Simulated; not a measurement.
# TaH4, a composed functional: a self-consistent calculation at fixed positions

Program: an electronic-structure code (development build), plane waves with its own PAW datasets. The system is an isolated atom, molecule or cluster in a periodic box.

## Input

Lengths are in Å, energies in eV and positions fractional. Keys for the starting density, mixing and convergence are left out.

```yaml
crystal:
  lattice:
    - [10.747101, 0.0, 0.0]
    - [0.0, 13.654924, 0.0]
    - [0.0, 0.0, 13.875437]
  atoms:
    - { symbol: Ta, position: [0.501070264, 0.502031072, 0.5028222] }
    - { symbol: H, position: [0.510581544, 0.505190732, 0.351773771] }
    - { symbol: H, position: [0.45417035, 0.35745455, 0.492318911] }
    - { symbol: H, position: [0.481816893, 0.500527046, 0.648226229] }
    - { symbol: H, position: [0.54582965, 0.64254545, 0.509267734] }
kpoints:
  mp_grid: { grid: [1, 1, 1], shift: [0.0, 0.0, 0.0] }
magnetization:
  spin_polarized: false
scf:
  occupations: { method: gaussian, width: 0.0311 }
  lower_state_search: "off"
hamiltonian:
  pseudopotentials: { kind: paw }
  xc: { exchange: r2scan, correlation: pbe }
total_charge: 1
basis:
  ecutwfc: 500
```

## Result

- Free energy: -9989.2275 eV per cell, -1997.8455 eV per atom (its zero depends on the PAW datasets)
- Energy extrapolated to zero smearing: -9989.2275 eV per cell
- Valence electrons: 16
- k-points at the start of the run: 1
- Spin: not polarised

Electrons near each atom are the smooth valence density's integral over a sphere (radii in Å: Ta 1.40, H 0.66). The spheres may overlap, only waves up to 11 Å⁻¹ are summed, and the values aren't ionic charges.

| Atom | Electrons |
|---|---|
| Ta 1 | 10.30 |
| H 2 | 0.54 |
| H 3 | 0.58 |
| H 4 | 0.57 |
| H 5 | 0.60 |

Long-wave Fourier components of the smooth valence density, as its integral over the cell times exp(-iG·r), in electrons:

| h k l | d, Å | Re | Im |
|---|---|---|---|
| 0 0 1 | 13.875 | -14.7 | 0.21 |
| 0 1 0 | 13.655 | -14.7 | 0.15 |
| 1 0 0 | 10.747 | -15.2 | -0.04 |
| 0 1 1 | 9.732 | 13.3 | -0.33 |
| 0 1 -1 | 9.732 | 13.5 | 0.07 |
| 1 0 1 | 8.497 | 14.1 | -0.19 |
| 1 0 -1 | 8.497 | 13.9 | 0.19 |
| 1 1 0 | 8.445 | 13.5 | -0.08 |
| 1 -1 0 | 8.445 | 14.5 | 0.21 |
| 1 1 1 | 7.214 | -12.4 | 0.29 |
| 1 1 -1 | 7.214 | -12.3 | -0.07 |
| 1 -1 1 | 7.214 | -13.5 | 0.05 |
| 1 -1 -1 | 7.214 | -13.1 | -0.33 |
| 0 0 2 | 6.938 | 11.6 | -0.37 |

This state isn't known to be the ground state.
